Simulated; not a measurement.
# Si2Cs4F12S2Tl3NaO6, a composed functional: a self-consistent calculation at fixed positions

Program: an electronic-structure code (development build), plane waves with its own PAW datasets. The cell is a stack of two films. It was generated, and needn't be a real material.

## Input

Lengths are in Å, energies in eV and positions fractional. Keys for the starting density, mixing and convergence are left out.

```yaml
crystal:
  lattice:
    - [5.982582, 0.196069, -0.292006]
    - [-0.220444, -6.567625, -0.07975]
    - [-0.687901, 0.167099, 13.462954]
  atoms:
    - { symbol: Si, position: [0.081686, 0.26448, 0.070282] }
    - { symbol: Si, position: [0.579327, 0.79096, 0.376867] }
    - { symbol: Cs, position: [0.576066, 0.274525, 0.209634] }
    - { symbol: Cs, position: [0.056177, 0.764282, 0.529075] }
    - { symbol: Cs, position: [0.083859, 0.764336, 0.215415] }
    - { symbol: Cs, position: [0.605144, 0.260494, 0.52293] }
    - { symbol: F, position: [0.296452, 0.495901, 0.056443] }
    - { symbol: F, position: [0.782624, 0.019682, 0.373293] }
    - { symbol: F, position: [0.293923, 0.058906, 0.062012] }
    - { symbol: F, position: [0.784, 0.562016, 0.372308] }
    - { symbol: F, position: [0.874325, 0.069631, 0.062846] }
    - { symbol: F, position: [0.382048, 0.570825, 0.371492] }
    - { symbol: F, position: [0.879085, 0.472538, 0.062919] }
    - { symbol: F, position: [0.366336, 0.991946, 0.375864] }
    - { symbol: F, position: [0.079929, 0.266253, 0.187078] }
    - { symbol: F, position: [0.583678, 0.766972, 0.496812] }
    - { symbol: F, position: [0.571789, 0.774505, 0.243024] }
    - { symbol: F, position: [0.09437, 0.268165, 0.549224] }
    - { symbol: S, position: [0.408295, 0.475563, 0.929109] }
    - { symbol: S, position: [0.409869, 0.107866, 0.698191] }
    - { symbol: Tl, position: [0.403262, 0.924183, 0.923891] }
    - { symbol: Tl, position: [0.408229, 0.681269, 0.710295] }
    - { symbol: Na, position: [0.912532, 0.803742, 0.811428] }
    - { symbol: O, position: [0.202412, 0.578071, 0.890107] }
    - { symbol: O, position: [0.605792, 0.589895, 0.876422] }
    - { symbol: O, position: [0.904147, 0.596643, 0.679488] }
    - { symbol: O, position: [0.207645, 0.003053, 0.74441] }
    - { symbol: O, position: [0.625163, 0.994227, 0.748825] }
    - { symbol: O, position: [0.901861, 0.018398, 0.950717] }
    - { symbol: Tl, position: [0.912153, 0.31684, 0.825996] }
kpoints:
  mp_grid: { grid: [3, 3, 2], shift: [0.0, 0.0, 0.0] }
magnetization:
  spin_polarized: false
scf:
  occupations: { method: fermi_dirac }
  lower_state_search: "off"
hamiltonian:
  pseudopotentials: { kind: paw }
  xc: { exchange: { rpbe: 0.37, pbe: 0.63 }, correlation: pbesol }
basis:
  ecutwfc: 420
```

## Result

- Free energy: -74862.2189 eV per cell, -2495.4073 eV per atom (its zero depends on the PAW datasets)
- Energy extrapolated to zero smearing: -74862.0148 eV per cell
- Valence electrons: 224
- k-points at the start of the run: 10
- Spin: not polarised

Electrons near each atom are the smooth valence density's integral over a sphere (radii in Å: Si 1.40, Cs 1.40, F 0.96, S 1.32, Tl 1.40, Na 1.40, O 0.95). The spheres may overlap, only waves up to 11 Å⁻¹ are summed, and the values aren't ionic charges.

| Atom | Electrons |
|---|---|
| Si 1 | 5.71 |
| Si 2 | 5.61 |
| Cs 3 | 6.73 |
| Cs 4 | 6.76 |
| Cs 5 | 6.72 |
| Cs 6 | 6.74 |
| F 7 | 6.74 |
| F 8 | 6.70 |
| F 9 | 6.73 |
| F 10 | 6.69 |
| F 11 | 6.80 |
| F 12 | 6.74 |
| F 13 | 6.70 |
| F 14 | 6.71 |
| F 15 | 6.84 |
| F 16 | 6.82 |
| F 17 | 6.73 |
| F 18 | 6.62 |
| S 19 | 7.12 |
| S 20 | 6.68 |
| Tl 21 | 11.29 |
| Tl 22 | 11.27 |
| Na 23 | 8.47 |
| O 24 | 5.90 |
| O 25 | 5.75 |
| O 26 | 5.42 |
| O 27 | 5.81 |
| O 28 | 5.74 |
| O 29 | 5.48 |
| Tl 30 | 11.18 |

Long-wave Fourier components of the smooth valence density, as its integral over the cell times exp(-iG·r), in electrons:

| h k l | d, Å | Re | Im |
|---|---|---|---|
| 0 0 1 | 13.409 | 15.5 | 12.7 |
| 0 0 2 | 6.705 | -3.47 | 18.2 |
| 0 1 0 | 6.555 | 5.31 | 15.5 |
| 0 1 -1 | 5.959 | 9.55 | -14.5 |
| 1 0 0 | 5.949 | -5.69 | -3.17 |
| 0 1 1 | 5.822 | -9.09 | -11.8 |
| 1 0 -1 | 5.654 | 9.89 | -14.5 |
| 1 0 1 | 5.245 | 17.3 | -6.93 |
| 0 1 -2 | 4.758 | 20.2 | -15.6 |
| 1 0 -2 | 4.691 | 16.9 | 10.8 |
| 0 1 2 | 4.619 | -22.4 | -10.1 |
| 1 -1 0 | 4.563 | -7.43 | 17.9 |
| 0 0 3 | 4.470 | -3.95 | -16.4 |
| 1 -1 -1 | 4.397 | -3.49 | 15.6 |

This state isn't known to be the ground state.
